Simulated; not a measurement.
# BaYb2CuO5, PBE +U: a self-consistent calculation at fixed positions

Program: an electronic-structure code (development build), plane waves with its own PAW datasets. The cell is a known structure type with other elements put in, at an estimated volume. It was generated, and needn't be a real material.

## Input

Lengths are in Å, energies in eV and positions fractional. Keys for the starting density, mixing and convergence are left out.

```yaml
crystal:
  lattice:
    - [0.0, 5.78392481, 0.0]
    - [3.79167025, 0.0, 0.0]
    - [1.89583563, 2.89196291, -5.6818466]
  atoms:
    - { symbol: Ba, position: [0.0, 0.0, 0.0] }
    - { symbol: Yb, position: [0.7031, 0.2031, 0.5938] }
    - { symbol: Yb, position: [0.2969, 0.7969, 0.4062] }
    - { symbol: Cu, position: [0.5, 0.5, 0.0] }
    - { symbol: O, position: [0.108, 0.352, 0.296] }
    - { symbol: O, position: [0.596, 0.352, 0.296] }
    - { symbol: O, position: [0.892, 0.648, 0.704] }
    - { symbol: O, position: [0.404, 0.648, 0.704] }
    - { symbol: O, position: [0.5, 0.0, 0.0] }
kpoints:
  mp_grid: { grid: [4, 5, 3], shift: [0.5, 0.5, 0.5] }
magnetization:
  spin_polarized: true
scf:
  occupations: { method: fermi_dirac }
hamiltonian:
  pseudopotentials: { kind: paw }
  xc: pbe
  hubbard:
    projectors: atomic
    sites:
      - { species: Cu, l: d, u: 6.48, j: 0.59 }
      - { species: Yb, l: f, u: 5.93, j: 0.41 }
basis:
  ecutwfc: 420
```

## Result

- Free energy: -43008.2936 eV per cell, -4778.6993 eV per atom (its zero depends on the PAW datasets)
- Energy extrapolated to zero smearing: -43008.2692 eV per cell
- Valence electrons: 107
- k-points at the start of the run: 30
- Spin: collinear
- Total spin moment of the cell: about 1.8 μB

Electrons near each atom are the smooth valence density's integral over a sphere (radii in Å: Ba 1.40, Yb 1.40, Cu 1.40, O 0.95). The spheres may overlap, only waves up to 11 Å⁻¹ are summed, and the values aren't ionic charges. The spin moments are the program's own, from other spheres that don't overlap.

| Atom | Electrons | Spin moment, μB |
|---|---|---|
| Ba 1 | 7.36 | 0.00 |
| Yb 2 | 21.99 | 0.94 |
| Yb 3 | 21.99 | 0.94 |
| Cu 4 | 19.14 | -0.09 |
| O 5 | 5.64 | 0.01 |
| O 6 | 5.64 | 0.01 |
| O 7 | 5.64 | 0.01 |
| O 8 | 5.64 | 0.01 |
| O 9 | 5.73 | -0.02 |

Long-wave Fourier components of the smooth valence density, as its integral over the cell times exp(-iG·r), in electrons:

| h k l | d, Å | Re | Im |
|---|---|---|---|
| 0 0 1 | 5.682 | -11.2 | 0.00 |
| 1 0 0 | 5.155 | -28.4 | 0.00 |
| 1 0 1 | 5.155 | -28.4 | 0.00 |
| 0 1 0 | 3.597 | -7.68 | 0.00 |
| 0 1 1 | 3.597 | -7.68 | 0.00 |
| 1 1 1 | 3.171 | -19.0 | 0.00 |
| 1 -1 0 | 3.171 | -19.0 | 0.00 |
| 1 0 2 | 3.169 | 10.9 | 0.00 |
| 1 0 -1 | 3.169 | 10.9 | 0.00 |
| 2 0 1 | 2.892 | 35.9 | 0.00 |
| 0 0 2 | 2.841 | 19.0 | 0.00 |
| 1 1 0 | 2.769 | 38.3 | 0.00 |
| 1 1 2 | 2.769 | 38.3 | 0.00 |
| 1 -1 1 | 2.769 | 38.3 | 0.00 |

This state isn't known to be the ground state.
